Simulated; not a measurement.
# Pb2Sb2O4Cl2, PBE0: a self-consistent calculation at fixed positions

Program: an electronic-structure code (development build), plane waves with its own PAW datasets. The cell is strained, with displaced atoms. It was generated, and needn't be a real material.

## Input

Lengths are in Å, energies in eV and positions fractional. Keys for the starting density, mixing and convergence are left out.

```yaml
crystal:
  lattice:
    - [5.644645, 0.071924, 0.147247]
    - [2.74373, -6.154091, 0.088552]
    - [-0.143174, 0.013284, -5.578225]
  atoms:
    - { symbol: Pb, position: [0.386036, 0.228644, 0.731008] }
    - { symbol: Pb, position: [0.616315, 0.779922, 0.269334] }
    - { symbol: Sb, position: [0.069616, 0.812884, 0.746699] }
    - { symbol: Sb, position: [0.899824, 0.174367, 0.243833] }
    - { symbol: O, position: [0.24307, 0.998081, 0.006351] }
    - { symbol: O, position: [0.793729, 0.005587, 0.499932] }
    - { symbol: O, position: [0.77531, 0.998527, 0.997325] }
    - { symbol: O, position: [0.225901, 0.004297, 0.501145] }
    - { symbol: Cl, position: [0.743675, 0.491442, 0.77022] }
    - { symbol: Cl, position: [0.2404, 0.483311, 0.216074] }
kpoints:
  mp_grid: { grid: [3, 2, 2], shift: [0, 0, 0] }
magnetization:
  spin_polarized: false
scf:
  occupations: { method: fermi_dirac, width: 0.0486 }
hamiltonian:
  pseudopotentials: { kind: paw }
  xc: pbe0
total_charge: -1
basis:
  ecutwfc: 420
```

## Result

The hybrid ran on the mesh above. Its free energy and density were then corrected to a 4×3×3 mesh, by adding the change that a PBE run showed between the two meshes.

- Free energy: -41210.9332 eV per cell, -4121.0933 eV per atom (its zero depends on the PAW datasets)
- Valence electrons: 97
- k-points at the start of the run: 8
- Spin: not polarised

Electrons near each atom are the smooth valence density's integral over a sphere (radii in Å: Pb 1.40, Sb 1.40, O 0.95, Cl 1.28). The spheres may overlap, only waves up to 11 Å⁻¹ are summed, and the values aren't ionic charges.

| Atom | Electrons |
|---|---|
| Pb 1 | 11.84 |
| Pb 2 | 11.84 |
| Sb 3 | 13.00 |
| Sb 4 | 13.10 |
| O 5 | 5.61 |
| O 6 | 5.76 |
| O 7 | 5.71 |
| O 8 | 5.66 |
| Cl 9 | 6.24 |
| Cl 10 | 6.24 |

Long-wave Fourier components of the smooth valence density, as its integral over the cell times exp(-iG·r), in electrons:

| h k l | d, Å | Re | Im |
|---|---|---|---|
| 0 1 0 | 6.189 | 25.0 | -0.87 |
| 0 0 1 | 5.572 | -0.48 | 0.01 |
| 1 0 0 | 5.181 | 7.81 | 1.81 |
| 1 1 0 | 5.082 | 5.87 | 2.81 |
| 0 1 -1 | 4.153 | -0.91 | 1.15 |
| 0 1 1 | 4.129 | -2.93 | -1.76 |
| 1 0 -1 | 3.883 | -12.6 | -0.49 |
| 1 1 -1 | 3.850 | 15.1 | 0.15 |
| 1 0 1 | 3.712 | 13.7 | 0.42 |
| 1 1 1 | 3.666 | -13.5 | 0.14 |
| 1 -1 0 | 3.371 | 9.90 | -0.14 |
| 1 2 0 | 3.289 | 8.44 | -1.31 |
| 0 2 0 | 3.094 | -0.50 | 0.64 |
| 1 -1 -1 | 2.918 | -37.5 | -0.22 |

This state isn't known to be the ground state.
